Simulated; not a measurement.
# Ni4Te8, r2SCAN: a self-consistent calculation at fixed positions

Program: an electronic-structure code (development build), plane waves with its own PAW datasets. The cell is a known structure type with other elements put in, at an estimated volume. It was generated, and needn't be a real material.

## Input

Lengths are in Å, energies in eV and positions fractional. Keys for the starting density, mixing and convergence are left out.

```yaml
crystal:
  lattice:
    - [6.36979, 0.0, 0.0]
    - [0.0, 6.36979, 0.0]
    - [0.0, 0.0, 6.36979]
  atoms:
    - { symbol: Ni, position: [0.0, 0.0, 0.0] }
    - { symbol: Ni, position: [0.5, 0.0, 0.5] }
    - { symbol: Ni, position: [0.5, 0.5, 0.0] }
    - { symbol: Ni, position: [0.0, 0.5, 0.5] }
    - { symbol: Te, position: [0.384, 0.384, 0.384] }
    - { symbol: Te, position: [0.116, 0.616, 0.884] }
    - { symbol: Te, position: [0.884, 0.116, 0.616] }
    - { symbol: Te, position: [0.616, 0.884, 0.116] }
    - { symbol: Te, position: [0.616, 0.616, 0.616] }
    - { symbol: Te, position: [0.884, 0.384, 0.116] }
    - { symbol: Te, position: [0.116, 0.884, 0.384] }
    - { symbol: Te, position: [0.384, 0.116, 0.884] }
kpoints:
  mp_grid: { grid: [3, 3, 3], shift: [0.0, 0.0, 0.0] }
magnetization:
  spin_polarized: false
scf:
  occupations: { method: methfessel_paxton, width: 0.097 }
  lower_state_search: "off"
hamiltonian:
  pseudopotentials: { kind: paw }
  xc: r2scan
basis:
  ecutwfc: 500
```

## Result

- Free energy: -79339.9616 eV per cell, -6611.6635 eV per atom (its zero depends on the PAW datasets)
- Energy extrapolated to zero smearing: -79339.9601 eV per cell
- Valence electrons: 200
- k-points at the start of the run: 4
- Spin: not polarised

Electrons near each atom are the smooth valence density's integral over a sphere (radii in Å: Ni 1.38, Te 1.40). The spheres may overlap, only waves up to 11 Å⁻¹ are summed, and the values aren't ionic charges.

| Atom | Electrons |
|---|---|
| Ni 1 | 17.65 |
| Ni 2 | 17.65 |
| Ni 3 | 17.65 |
| Ni 4 | 17.65 |
| Te 5 | 14.24 |
| Te 6 | 14.24 |
| Te 7 | 14.24 |
| Te 8 | 14.24 |
| Te 9 | 14.24 |
| Te 10 | 14.24 |
| Te 11 | 14.24 |
| Te 12 | 14.24 |

Long-wave Fourier components of the smooth valence density, as its integral over the cell times exp(-iG·r), in electrons:

| h k l | d, Å | Re | Im |
|---|---|---|---|
| 1 1 1 | 3.678 | 23.2 | 0.00 |
| 1 1 -1 | 3.678 | 23.2 | 0.00 |
| 1 -1 1 | 3.678 | 23.2 | 0.00 |
| 1 -1 -1 | 3.678 | 23.2 | 0.00 |
| 0 0 2 | 3.185 | 65.1 | 0.00 |
| 0 2 0 | 3.185 | 65.1 | 0.00 |
| 2 0 0 | 3.185 | 65.1 | 0.00 |
| 0 2 1 | 2.849 | 47.3 | 0.00 |
| 0 2 -1 | 2.849 | -47.3 | 0.00 |
| 1 0 2 | 2.849 | 47.3 | 0.00 |
| 1 0 -2 | 2.849 | -47.3 | 0.00 |
| 2 1 0 | 2.849 | 47.3 | 0.00 |
| 2 -1 0 | 2.849 | -47.3 | 0.00 |
| 1 1 2 | 2.600 | -32.4 | 0.00 |

This state isn't known to be the ground state.
